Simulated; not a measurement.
# Ca4Ge6Ag2, PBE: a self-consistent calculation at fixed positions

Program: an electronic-structure code (development build), plane waves with its own PAW datasets. The cell is a known structure type with other elements put in, then strained and with its atoms displaced. It was generated, and needn't be a real material.

## Input

Lengths are in Å, energies in eV and positions fractional. Keys for the starting density, mixing and convergence are left out.

```yaml
crystal:
  lattice:
    - [-4.181693, 7.169675, -0.033005]
    - [4.211923, -0.002363, 4.338259]
    - [4.147224, 7.149759, 0.058289]
  atoms:
    - { symbol: Ca, position: [0.223323, 0.513754, 0.764026] }
    - { symbol: Ca, position: [0.715856, 0.445281, 0.278709] }
    - { symbol: Ca, position: [0.227704, 0.500678, 0.236314] }
    - { symbol: Ca, position: [0.732484, 0.467493, 0.770168] }
    - { symbol: Ge, position: [0.820322, 0.976251, 0.358154] }
    - { symbol: Ge, position: [0.17085, 0.01962, 0.647639] }
    - { symbol: Ge, position: [0.660638, 0.970296, 0.179322] }
    - { symbol: Ge, position: [0.307867, 0.979795, 0.848689] }
    - { symbol: Ge, position: [0.162968, 0.026157, 0.154148] }
    - { symbol: Ge, position: [0.872925, 0.059643, 0.829209] }
    - { symbol: Ag, position: [0.679462, 0.005535, 0.655659] }
    - { symbol: Ag, position: [0.31539, 0.003577, 0.329346] }
kpoints:
  mp_grid: { grid: [4, 4, 4], shift: [0.0, 0.5, 0.0] }
magnetization:
  spin_polarized: false
scf:
  occupations: { method: fermi_dirac }
  lower_state_search: "off"
hamiltonian:
  pseudopotentials: { kind: paw }
  xc: pbe
basis:
  ecutwfc: 420
```

## Result

- Free energy: -48222.5007 eV per cell, -4018.5417 eV per atom (its zero depends on the PAW datasets)
- Energy extrapolated to zero smearing: -48222.4485 eV per cell
- Valence electrons: 162
- k-points at the start of the run: 32
- Spin: not polarised

Electrons near each atom are the smooth valence density's integral over a sphere (radii in Å: Ca 1.40, Ge 1.40, Ag 1.40). The spheres may overlap, only waves up to 11 Å⁻¹ are summed, and the values aren't ionic charges.

| Atom | Electrons |
|---|---|
| Ca 1 | 8.53 |
| Ca 2 | 8.48 |
| Ca 3 | 8.47 |
| Ca 4 | 8.47 |
| Ge 5 | 13.40 |
| Ge 6 | 13.27 |
| Ge 7 | 13.24 |
| Ge 8 | 13.18 |
| Ge 9 | 13.32 |
| Ge 10 | 13.29 |
| Ag 11 | 18.38 |
| Ag 12 | 18.39 |

Long-wave Fourier components of the smooth valence density, as its integral over the cell times exp(-iG·r), in electrons:

| h k l | d, Å | Re | Im |
|---|---|---|---|
| 1 0 1 | 7.160 | -3.52 | -1.27 |
| 1 -1 0 | 5.570 | -2.47 | 2.00 |
| 0 1 1 | 5.566 | -4.46 | -2.59 |
| 1 0 0 | 5.476 | 1.30 | -2.77 |
| 0 0 1 | 5.453 | -6.09 | -0.87 |
| 0 1 0 | 4.292 | 69.7 | -6.34 |
| 1 -1 -1 | 4.164 | 7.10 | 2.98 |
| 2 -1 1 | 3.748 | 7.38 | 2.63 |
| 1 1 2 | 3.744 | 8.46 | 9.97 |
| 2 0 1 | 3.725 | 6.38 | 3.87 |
| 1 0 2 | 3.703 | 3.91 | 1.66 |
| 1 1 1 | 3.687 | 1.44 | 3.61 |
| 1 -1 1 | 3.675 | -6.83 | -4.29 |
| 2 -1 0 | 3.607 | -24.7 | 2.69 |

This state isn't known to be the ground state.
